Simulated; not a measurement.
# Bi2F2O8Sr2SbMn, PBE: a self-consistent calculation at fixed positions

Program: an electronic-structure code (development build), plane waves with its own PAW datasets. The cell is a stack of two films. It was generated, and needn't be a real material.

## Input

Lengths are in Å, energies in eV and positions fractional. Keys for the starting density, mixing and convergence are left out.

```yaml
crystal:
  lattice:
    - [5.850066, 0.159898, -0.051851]
    - [0.06914, 5.396841, -0.012866]
    - [-0.064095, -0.018181, 7.061835]
  atoms:
    - { symbol: Bi, position: [0.337759, 0.414843, 0.0936] }
    - { symbol: Bi, position: [0.919897, 0.913888, 0.095391] }
    - { symbol: F, position: [0.784465, 0.421184, 0.0942] }
    - { symbol: F, position: [0.473235, 0.922262, 0.092571] }
    - { symbol: O, position: [0.139249, 0.669806, 0.277624] }
    - { symbol: O, position: [0.129639, 0.170896, 0.274152] }
    - { symbol: Sr, position: [0.75336, 0.56288, 0.788215] }
    - { symbol: Sr, position: [0.246326, 0.064837, 0.788051] }
    - { symbol: Sb, position: [0.748371, 0.061984, 0.530435] }
    - { symbol: Mn, position: [0.253082, 0.553772, 0.531836] }
    - { symbol: O, position: [0.983049, 0.822676, 0.526686] }
    - { symbol: O, position: [0.519324, 0.292666, 0.528881] }
    - { symbol: O, position: [0.967151, 0.31889, 0.533239] }
    - { symbol: O, position: [0.227297, 0.579426, 0.802774] }
    - { symbol: O, position: [0.488268, 0.838626, 0.531615] }
    - { symbol: O, position: [0.727825, 0.084646, 0.776415] }
kpoints:
  mp_grid: { grid: [3, 4, 3], shift: [0.0, 0.0, 0.0] }
magnetization:
  spin_polarized: false
scf:
  occupations: { method: fermi_dirac }
  lower_state_search: "off"
hamiltonian:
  pseudopotentials: { kind: paw }
  xc: pbe
basis:
  ecutwfc: 420
```

## Result

- Free energy: -48414.5542 eV per cell, -3025.9096 eV per atom (its zero depends on the PAW datasets)
- Energy extrapolated to zero smearing: -48414.3602 eV per cell
- Valence electrons: 142
- k-points at the start of the run: 19
- Spin: not polarised

Electrons near each atom are the smooth valence density's integral over a sphere (radii in Å: Bi 1.40, F 0.96, O 0.95, Sr 1.40, Sb 1.40, Mn 1.40). The spheres may overlap, only waves up to 11 Å⁻¹ are summed, and the values aren't ionic charges.

| Atom | Electrons |
|---|---|
| Bi 1 | 12.73 |
| Bi 2 | 12.71 |
| F 3 | 6.68 |
| F 4 | 6.65 |
| O 5 | 5.60 |
| O 6 | 5.47 |
| Sr 7 | 8.16 |
| Sr 8 | 8.13 |
| Sb 9 | 14.93 |
| Mn 10 | 14.71 |
| O 11 | 5.74 |
| O 12 | 5.79 |
| O 13 | 5.68 |
| O 14 | 5.62 |
| O 15 | 5.65 |
| O 16 | 5.86 |

Long-wave Fourier components of the smooth valence density, as its integral over the cell times exp(-iG·r), in electrons:

| h k l | d, Å | Re | Im |
|---|---|---|---|
| 0 0 1 | 7.061 | -11.5 | 3.57 |
| 1 0 0 | 5.847 | 6.49 | -6.19 |
| 0 1 0 | 5.393 | 0.49 | -1.20 |
| 1 0 -1 | 4.543 | 6.00 | 6.84 |
| 1 0 1 | 4.464 | -9.06 | -5.73 |
| 0 1 -1 | 4.295 | -1.54 | 1.06 |
| 0 1 1 | 4.277 | -0.39 | 0.99 |
| 1 1 0 | 4.046 | 9.39 | 27.9 |
| 1 -1 0 | 3.887 | -3.34 | 18.2 |
| 1 1 -1 | 3.534 | -7.88 | -12.6 |
| 0 0 2 | 3.530 | 21.4 | -30.2 |
| 1 1 1 | 3.487 | -5.04 | -13.4 |
| 1 -1 -1 | 3.418 | 15.8 | -9.53 |
| 1 -1 1 | 3.393 | 14.2 | -24.7 |

This state isn't known to be the ground state.
